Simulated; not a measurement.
# Ti2P4, HSE06: a self-consistent calculation at fixed positions

Program: an electronic-structure code (development build), plane waves with its own PAW datasets. The cell is a known structure type with other elements put in, at an estimated volume. It was generated, and needn't be a real material.

## Input

Lengths are in Å, energies in eV and positions fractional. Keys for the starting density, mixing and convergence are left out.

```yaml
crystal:
  lattice:
    - [5.132722, 0.0, 0.0]
    - [0.0, 5.909717, 0.0]
    - [0.0, 0.0, 2.879777]
  atoms:
    - { symbol: Ti, position: [0.0, 0.0, 0.0], spin: 1.0 }
    - { symbol: Ti, position: [0.5, 0.5, 0.5], spin: -1.0 }
    - { symbol: P, position: [0.1617, 0.3727, 0.0], spin: 0.0 }
    - { symbol: P, position: [0.8383, 0.6273, 0.0], spin: 0.0 }
    - { symbol: P, position: [0.6617, 0.1273, 0.5], spin: 0.0 }
    - { symbol: P, position: [0.3383, 0.8727, 0.5], spin: 0.0 }
kpoints:
  mp_grid: { grid: [4, 3, 6], shift: [0, 0, 0] }
magnetization:
  spin_polarized: true
scf:
  occupations: { method: fermi_dirac }
hamiltonian:
  pseudopotentials: { kind: paw }
  xc: hse06
basis:
  ecutwfc: 420
```

## Result

- Free energy: -8024.1334 eV per cell, -1337.3556 eV per atom (its zero depends on the PAW datasets)
- Energy extrapolated to zero smearing: -8024.1009 eV per cell
- Valence electrons: 44
- k-points at the start of the run: 28
- Spin: collinear, with every site's spin moment under 0.01 μB

Electrons near each atom are the smooth valence density's integral over a sphere (radii in Å: Ti 1.40, P 1.39). The spheres may overlap, only waves up to 11 Å⁻¹ are summed, and the values aren't ionic charges.

| Atom | Electrons |
|---|---|
| Ti 1 | 11.56 |
| Ti 2 | 11.56 |
| P 3 | 4.93 |
| P 4 | 4.93 |
| P 5 | 4.93 |
| P 6 | 4.93 |

Long-wave Fourier components of the smooth valence density, as its integral over the cell times exp(-iG·r), in electrons:

| h k l | d, Å | Re | Im |
|---|---|---|---|
| 1 1 0 | 3.875 | 13.4 | 0.00 |
| 1 -1 0 | 3.875 | 13.4 | 0.00 |
| 0 2 0 | 2.955 | 14.3 | 0.00 |
| 0 1 1 | 2.589 | 9.38 | 0.00 |
| 0 1 -1 | 2.589 | 9.38 | 0.00 |
| 2 0 0 | 2.566 | 10.4 | 0.00 |
| 1 2 0 | 2.561 | 4.21 | 0.00 |
| 1 -2 0 | 2.561 | -4.21 | 0.00 |
| 1 0 1 | 2.511 | 14.7 | 0.00 |
| 1 0 -1 | 2.511 | 14.7 | 0.00 |
| 2 1 0 | 2.354 | -2.25 | 0.00 |
| 2 -1 0 | 2.354 | 2.25 | 0.00 |
| 1 1 1 | 2.311 | -1.91 | 0.00 |
| 1 1 -1 | 2.311 | -1.91 | 0.00 |

This state isn't known to be the ground state.
